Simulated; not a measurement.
# O7As2Mn2, r2SCAN: a self-consistent calculation at fixed positions

Program: an electronic-structure code (development build), plane waves with its own PAW datasets. The cell is a known structure type with other elements put in, at an estimated volume. It was generated, and needn't be a real material.

## Input

Lengths are in Å, energies in eV and positions fractional. Keys for the starting density, mixing and convergence are left out.

```yaml
crystal:
  lattice:
    - [3.219548, 4.159887, 0.0]
    - [3.219548, -4.159887, 0.0]
    - [1.116974, 0.0, -4.520257]
  atoms:
    - { symbol: O, position: [0.395, 0.065, 0.292] }
    - { symbol: O, position: [0.935, 0.605, 0.708] }
    - { symbol: O, position: [0.605, 0.935, 0.708] }
    - { symbol: O, position: [0.065, 0.395, 0.292] }
    - { symbol: As, position: [0.23, 0.23, 0.108] }
    - { symbol: As, position: [0.77, 0.77, 0.892] }
    - { symbol: O, position: [0.406, 0.406, 0.761] }
    - { symbol: O, position: [0.594, 0.594, 0.239] }
    - { symbol: O, position: [0.0, 0.0, 0.0] }
    - { symbol: Mn, position: [0.303, 0.697, 0.5] }
    - { symbol: Mn, position: [0.697, 0.303, 0.5] }
kpoints:
  mp_grid: { grid: [4, 4, 4], shift: [0.0, 0.0, 0.5] }
magnetization:
  spin_polarized: false
scf:
  occupations: { method: fermi_dirac }
  lower_state_search: "off"
hamiltonian:
  pseudopotentials: { kind: paw }
  xc: r2scan
basis:
  ecutwfc: 500
```

## Result

- Free energy: -21509.4565 eV per cell, -1955.4051 eV per atom (its zero depends on the PAW datasets)
- Energy extrapolated to zero smearing: -21509.2710 eV per cell
- Valence electrons: 102
- k-points at the start of the run: 20
- Spin: not polarised

Electrons near each atom are the smooth valence density's integral over a sphere (radii in Å: O 0.95, As 1.40, Mn 1.40). The spheres may overlap, only waves up to 11 Å⁻¹ are summed, and the values aren't ionic charges.

| Atom | Electrons |
|---|---|
| O 1 | 5.93 |
| O 2 | 5.93 |
| O 3 | 5.93 |
| O 4 | 5.93 |
| As 5 | 17.23 |
| As 6 | 17.23 |
| O 7 | 5.83 |
| O 8 | 5.83 |
| O 9 | 6.04 |
| Mn 10 | 14.86 |
| Mn 11 | 14.86 |

Long-wave Fourier components of the smooth valence density, as its integral over the cell times exp(-iG·r), in electrons:

| h k l | d, Å | Re | Im |
|---|---|---|---|
| 0 1 0 | 4.998 | -7.52 | 0.00 |
| 1 0 0 | 4.998 | -7.52 | 0.00 |
| 0 0 1 | 4.520 | -5.74 | 0.00 |
| 1 -1 0 | 4.160 | 9.61 | 0.00 |
| 0 1 1 | 3.727 | -4.08 | 0.00 |
| 1 0 1 | 3.727 | -4.08 | 0.00 |
| 1 1 0 | 3.126 | -7.90 | 0.00 |
| 0 1 -1 | 3.072 | 28.6 | 0.00 |
| 1 0 -1 | 3.072 | 28.6 | 0.00 |
| 1 -1 1 | 3.061 | 39.2 | 0.00 |
| 1 -1 -1 | 3.061 | 39.2 | 0.00 |
| 1 1 1 | 2.919 | -41.1 | 0.00 |
| 1 -2 0 | 2.535 | 13.2 | 0.00 |
| 2 -1 0 | 2.535 | 13.2 | 0.00 |

This state isn't known to be the ground state.
